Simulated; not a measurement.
# Sr2, a composed functional: a self-consistent calculation at fixed positions

Program: an electronic-structure code (development build), plane waves with its own PAW datasets. The system is an isolated atom, molecule or cluster in a periodic box.

## Input

Lengths are in Å, energies in eV and positions fractional. Keys for the starting density, mixing and convergence are left out.

```yaml
crystal:
  lattice:
    - [11.215831, 0.0, 0.0]
    - [0.0, 13.876081, 0.0]
    - [0.0, 0.0, 11.440419]
  atoms:
    - { symbol: Sr, position: [0.474785, 0.383859, 0.411752] }
    - { symbol: Sr, position: [0.448739, 0.648915, 0.460806] }
kpoints:
  mp_grid: { grid: [1, 1, 1], shift: [0.0, 0.0, 0.0] }
magnetization:
  spin_polarized: false
scf:
  occupations: { method: gaussian, width: 0.0499 }
  lower_state_search: "off"
hamiltonian:
  pseudopotentials: { kind: paw }
  xc: { exchange: r2scan, correlation: pbe }
basis:
  ecutwfc: 500
```

## Result

- Free energy: -7105.2921 eV per cell, -3552.6460 eV per atom (its zero depends on the PAW datasets)
- Energy extrapolated to zero smearing: -7105.2921 eV per cell
- Valence electrons: 20
- k-points at the start of the run: 1
- Spin: not polarised

Electrons near each atom are the smooth valence density's integral over a sphere (radii in Å: Sr 1.40). The spheres may overlap, only waves up to 11 Å⁻¹ are summed, and the values aren't ionic charges.

| Atom | Electrons |
|---|---|
| Sr 1 | 7.88 |
| Sr 2 | 7.88 |

Long-wave Fourier components of the smooth valence density, as its integral over the cell times exp(-iG·r), in electrons:

| h k l | d, Å | Re | Im |
|---|---|---|---|
| 0 1 0 | 13.876 | -12.5 | 1.29 |
| 0 0 1 | 11.440 | -16.7 | -7.08 |
| 1 0 0 | 11.216 | -17.7 | -4.35 |
| 0 1 1 | 8.827 | 9.11 | 2.79 |
| 0 1 -1 | 8.827 | 11.9 | -6.54 |
| 1 1 0 | 8.723 | 12.6 | 1.74 |
| 1 -1 0 | 8.723 | 9.93 | 3.55 |
| 1 0 1 | 8.009 | 13.6 | 10.1 |
| 1 0 -1 | 8.009 | 16.3 | -2.64 |
| 0 2 0 | 6.938 | -1.57 | 0.33 |
| 1 1 1 | 6.936 | -8.59 | -5.13 |
| 1 1 -1 | 6.936 | -13.0 | 3.49 |
| 1 -1 1 | 6.936 | -8.65 | -7.95 |
| 1 -1 -1 | 6.936 | -7.76 | 0.44 |

This state isn't known to be the ground state.
